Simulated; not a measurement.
# Rh6As4Yb, PBE: a self-consistent calculation at fixed positions

Program: an electronic-structure code (development build), plane waves with its own PAW datasets. The cell is strained, with displaced atoms. It was generated, and needn't be a real material.

## Input

Lengths are in Å, energies in eV and positions fractional. Keys for the starting density, mixing and convergence are left out.

```yaml
crystal:
  lattice:
    - [7.119455, 0.005827, -0.101499]
    - [-3.554681, 6.463071, 0.265445]
    - [-0.052876, 0.129149, 3.793944]
  atoms:
    - { symbol: Rh, position: [0.185524, 0.78648, 0.517311] }
    - { symbol: Rh, position: [0.637944, 0.808569, 0.495605] }
    - { symbol: Rh, position: [0.217911, 0.387339, 0.490205] }
    - { symbol: As, position: [0.813375, 0.186432, 0.439712] }
    - { symbol: As, position: [0.399133, 0.200758, 0.532518] }
    - { symbol: As, position: [0.82599, 0.634125, 0.544407] }
    - { symbol: As, position: [0.322948, 0.649112, 0.959478] }
    - { symbol: Yb, position: [0.980247, 0.952878, 0.017398] }
    - { symbol: Rh, position: [0.546996, 0.475292, 0.995381] }
    - { symbol: Rh, position: [0.914352, 0.447717, 0.000685] }
    - { symbol: Rh, position: [0.554602, 0.046216, 0.003974] }
kpoints:
  mp_grid: { grid: [3, 3, 5], shift: [0.5, 0.0, 0.0] }
magnetization:
  spin_polarized: false
scf:
  occupations: { method: fermi_dirac }
  lower_state_search: "off"
hamiltonian:
  pseudopotentials: { kind: paw }
  xc: pbe
basis:
  ecutwfc: 420
```

## Result

- Free energy: -71642.0168 eV per cell, -6512.9106 eV per atom (its zero depends on the PAW datasets)
- Energy extrapolated to zero smearing: -71641.8752 eV per cell
- Valence electrons: 186
- k-points at the start of the run: 23
- Spin: not polarised

Electrons near each atom are the smooth valence density's integral over a sphere (radii in Å: Rh 1.40, As 1.40, Yb 1.40). The spheres may overlap, only waves up to 11 Å⁻¹ are summed, and the values aren't ionic charges.

| Atom | Electrons |
|---|---|
| Rh 1 | 16.54 |
| Rh 2 | 16.58 |
| Rh 3 | 16.46 |
| As 4 | 14.57 |
| As 5 | 14.32 |
| As 6 | 14.88 |
| As 7 | 14.52 |
| Yb 8 | 22.17 |
| Rh 9 | 16.44 |
| Rh 10 | 16.50 |
| Rh 11 | 16.40 |

Long-wave Fourier components of the smooth valence density, as its integral over the cell times exp(-iG·r), in electrons:

| h k l | d, Å | Re | Im |
|---|---|---|---|
| 0 1 0 | 6.455 | -4.39 | 9.52 |
| 1 0 0 | 6.241 | -0.51 | 7.07 |
| 1 -1 0 | 6.225 | 0.88 | 1.18 |
| 0 0 1 | 3.786 | -3.27 | 2.35 |
| 1 1 0 | 3.687 | 3.92 | 15.2 |
| 1 -2 0 | 3.678 | -1.02 | -5.19 |
| 2 -1 0 | 3.559 | 3.20 | -4.23 |
| 0 1 1 | 3.366 | -6.07 | -4.77 |
| 1 -1 -1 | 3.320 | -8.98 | -2.24 |
| 1 0 1 | 3.248 | 6.59 | 2.56 |
| 0 2 0 | 3.228 | 6.39 | 3.75 |
| 1 0 -1 | 3.226 | -4.63 | 11.4 |
| 0 1 -1 | 3.174 | 7.56 | 7.44 |
| 1 -1 1 | 3.156 | 4.47 | -1.01 |

This state isn't known to be the ground state.
